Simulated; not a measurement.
# Se4N4C4Ca2, a composed functional: a self-consistent calculation at fixed positions

Program: an electronic-structure code (development build), plane waves with its own PAW datasets. The cell is a known structure type with other elements put in, at an estimated volume. It was generated, and needn't be a real material.

## Input

Lengths are in Å, energies in eV and positions fractional. Keys for the starting density, mixing and convergence are left out.

```yaml
crystal:
  lattice:
    - [4.955537, 3.310218, 0.0]
    - [4.955537, -3.310218, 0.0]
    - [0.116095, 0.0, -8.11157]
  atoms:
    - { symbol: Se, position: [0.7378, 0.8571, 0.32446] }
    - { symbol: Se, position: [0.1429, 0.2622, 0.17554] }
    - { symbol: Se, position: [0.2622, 0.1429, 0.67554] }
    - { symbol: Se, position: [0.8571, 0.7378, 0.82446] }
    - { symbol: "N", position: [0.7714, 0.3418, 0.5504] }
    - { symbol: "N", position: [0.6582, 0.2286, 0.9496] }
    - { symbol: "N", position: [0.2286, 0.6582, 0.4496] }
    - { symbol: "N", position: [0.3418, 0.7714, 0.0504] }
    - { symbol: C, position: [0.9764, 0.256, 0.6015] }
    - { symbol: C, position: [0.744, 0.0236, 0.8985] }
    - { symbol: C, position: [0.0236, 0.744, 0.3985] }
    - { symbol: C, position: [0.256, 0.9764, 0.1015] }
    - { symbol: Ca, position: [0.59235, 0.40765, 0.25] }
    - { symbol: Ca, position: [0.40765, 0.59235, 0.75] }
kpoints:
  mp_grid: { grid: [3, 3, 3], shift: [0.5, 0.5, 0.0] }
magnetization:
  spin_polarized: false
scf:
  occupations: { method: fermi_dirac, width: 0.0162 }
  lower_state_search: "off"
hamiltonian:
  pseudopotentials: { kind: paw }
  xc: { exchange: r2scan, correlation: pbe }
basis:
  ecutwfc: 500
```

## Result

- Free energy: -28104.7138 eV per cell, -2007.4796 eV per atom (its zero depends on the PAW datasets)
- Energy extrapolated to zero smearing: -28104.7138 eV per cell
- Valence electrons: 120
- k-points at the start of the run: 10
- Spin: not polarised

Electrons near each atom are the smooth valence density's integral over a sphere (radii in Å: Se 1.40, N 1.02, C 1.06, Ca 1.40). The spheres may overlap, only waves up to 11 Å⁻¹ are summed, and the values aren't ionic charges.

| Atom | Electrons |
|---|---|
| Se 1 | 15.53 |
| Se 2 | 15.53 |
| Se 3 | 15.53 |
| Se 4 | 15.53 |
| N 5 | 5.28 |
| N 6 | 5.28 |
| N 7 | 5.28 |
| N 8 | 5.28 |
| C 9 | 4.75 |
| C 10 | 4.75 |
| C 11 | 4.75 |
| C 12 | 4.75 |
| Ca 13 | 8.28 |
| Ca 14 | 8.28 |

Long-wave Fourier components of the smooth valence density, as its integral over the cell times exp(-iG·r), in electrons:

| h k l | d, Å | Re | Im |
|---|---|---|---|
| 0 1 0 | 5.505 | 4.72 | 0.00 |
| 1 0 0 | 5.505 | 4.72 | 0.00 |
| 1 1 0 | 4.955 | -15.4 | 0.00 |
| 0 1 1 | 4.572 | -2.09 | 0.00 |
| 1 0 1 | 4.572 | 2.09 | 0.00 |
| 0 1 -1 | 4.538 | 6.12 | 0.00 |
| 1 0 -1 | 4.538 | -6.12 | 0.00 |
| 0 0 2 | 4.056 | -27.1 | 0.00 |
| 1 -1 0 | 3.310 | 23.8 | 0.00 |
| 0 1 2 | 3.278 | -34.8 | 0.00 |
| 1 0 2 | 3.278 | -34.8 | 0.00 |
| 0 1 -2 | 3.253 | 37.2 | 0.00 |
| 1 0 -2 | 3.253 | 37.2 | 0.00 |
| 1 1 2 | 3.161 | -15.1 | 0.00 |

This state isn't known to be the ground state.
